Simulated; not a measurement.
# Co12S8Sn8, a composed functional: a self-consistent calculation at fixed positions

Program: an electronic-structure code (development build), plane waves with its own PAW datasets. The cell is strained, with displaced atoms. It was generated, and needn't be a real material.

## Input

Lengths are in Å, energies in eV and positions fractional. Keys for the starting density, mixing and convergence are left out.

```yaml
crystal:
  lattice:
    - [8.321443, 4.636855, -0.020495]
    - [-5.551664, 6.170136, 4.564128]
    - [-0.063826, -3.000012, 4.365745]
  atoms:
    - { symbol: Co, position: [0.998572, 0.002592, 0.517836] }
    - { symbol: Co, position: [0.994961, 0.495528, 0.998799] }
    - { symbol: Co, position: [0.502251, 0.749026, 0.762267] }
    - { symbol: Co, position: [0.501255, 0.26005, 0.248575] }
    - { symbol: Co, position: [0.250477, 0.62663, 0.877193] }
    - { symbol: Co, position: [0.256057, 0.125349, 0.363338] }
    - { symbol: Co, position: [0.749516, 0.876992, 0.625159] }
    - { symbol: Co, position: [0.743281, 0.369494, 0.122708] }
    - { symbol: Co, position: [0.002833, 0.244172, 0.25164] }
    - { symbol: Co, position: [0.998032, 0.749548, 0.756862] }
    - { symbol: Co, position: [0.498261, 0.499267, 0.003407] }
    - { symbol: Co, position: [0.494601, 0.002612, 0.494753] }
    - { symbol: S, position: [0.146574, 0.211935, 0.631697] }
    - { symbol: S, position: [0.140782, 0.715572, 0.130572] }
    - { symbol: S, position: [0.652512, 0.965467, 0.895231] }
    - { symbol: S, position: [0.643342, 0.452665, 0.384176] }
    - { symbol: S, position: [0.363207, 0.536879, 0.61895] }
    - { symbol: S, position: [0.357612, 0.033649, 0.118634] }
    - { symbol: S, position: [0.860471, 0.295368, 0.872355] }
    - { symbol: S, position: [0.862065, 0.790068, 0.355606] }
    - { symbol: Sn, position: [0.25174, 0.374669, 0.137006] }
    - { symbol: Sn, position: [0.249009, 0.881211, 0.635618] }
    - { symbol: Sn, position: [0.747242, 0.130151, 0.395092] }
    - { symbol: Sn, position: [0.745773, 0.624943, 0.88992] }
    - { symbol: Sn, position: [0.995458, 0.999236, 0.977057] }
    - { symbol: Sn, position: [0.004484, 0.502768, 0.49214] }
    - { symbol: Sn, position: [0.503407, 0.751502, 0.25756] }
    - { symbol: Sn, position: [0.500012, 0.248656, 0.758417] }
kpoints:
  mp_grid: { grid: [2, 2, 4], shift: [0.0, 0.5, 0.0] }
magnetization:
  spin_polarized: false
scf:
  occupations: { method: fermi_dirac }
  lower_state_search: "off"
hamiltonian:
  pseudopotentials: { kind: paw }
  xc:
    exchange: { pbe: { weight: 1.0, kappa: 0.59, mu: 0.2665 } }
    correlation: lda
basis:
  ecutwfc: 420
```

## Result

- Free energy: -118313.5498 eV per cell, -4225.4839 eV per atom (its zero depends on the PAW datasets)
- Energy extrapolated to zero smearing: -118313.2238 eV per cell
- Valence electrons: 364
- k-points at the start of the run: 8
- Spin: not polarised

Electrons near each atom are the smooth valence density's integral over a sphere (radii in Å: Co 1.39, S 1.32, Sn 1.40). The spheres may overlap, only waves up to 11 Å⁻¹ are summed, and the values aren't ionic charges.

| Atom | Electrons |
|---|---|
| Co 1 | 17.13 |
| Co 2 | 17.15 |
| Co 3 | 17.03 |
| Co 4 | 17.24 |
| Co 5 | 17.00 |
| Co 6 | 17.13 |
| Co 7 | 17.07 |
| Co 8 | 17.19 |
| Co 9 | 17.12 |
| Co 10 | 17.15 |
| Co 11 | 17.20 |
| Co 12 | 17.12 |
| S 13 | 5.63 |
| S 14 | 5.63 |
| S 15 | 5.54 |
| S 16 | 5.77 |
| S 17 | 5.63 |
| S 18 | 5.71 |
| S 19 | 5.74 |
| S 20 | 5.56 |
| Sn 21 | 12.31 |
| Sn 22 | 12.28 |
| Sn 23 | 12.30 |
| Sn 24 | 12.30 |
| Sn 25 | 12.32 |
| Sn 26 | 12.26 |
| Sn 27 | 12.28 |
| Sn 28 | 12.31 |

Long-wave Fourier components of the smooth valence density, as its integral over the cell times exp(-iG·r), in electrons:

| h k l | d, Å | Re | Im |
|---|---|---|---|
| 0 1 0 | 9.286 | 0.46 | -2.11 |
| 1 0 0 | 8.949 | -1.77 | 0.62 |
| 1 -1 0 | 7.178 | 2.03 | -1.60 |
| 1 1 0 | 5.897 | 1.84 | 0.86 |
| 1 0 -1 | 5.082 | 0.75 | -3.61 |
| 0 0 1 | 5.072 | 3.30 | 0.94 |
| 0 2 0 | 4.643 | -0.70 | 1.36 |
| 1 -1 -1 | 4.632 | 2.73 | -2.70 |
| 0 1 -1 | 4.494 | 0.20 | -2.01 |
| 1 -2 0 | 4.493 | 52.8 | -0.07 |
| 2 0 0 | 4.475 | 51.7 | 0.61 |
| 0 1 1 | 4.410 | -157 | 7.42 |
| 2 -1 0 | 4.377 | -1.43 | 1.85 |
| 1 1 -1 | 4.302 | 52.1 | -6.05 |

This state isn't known to be the ground state.
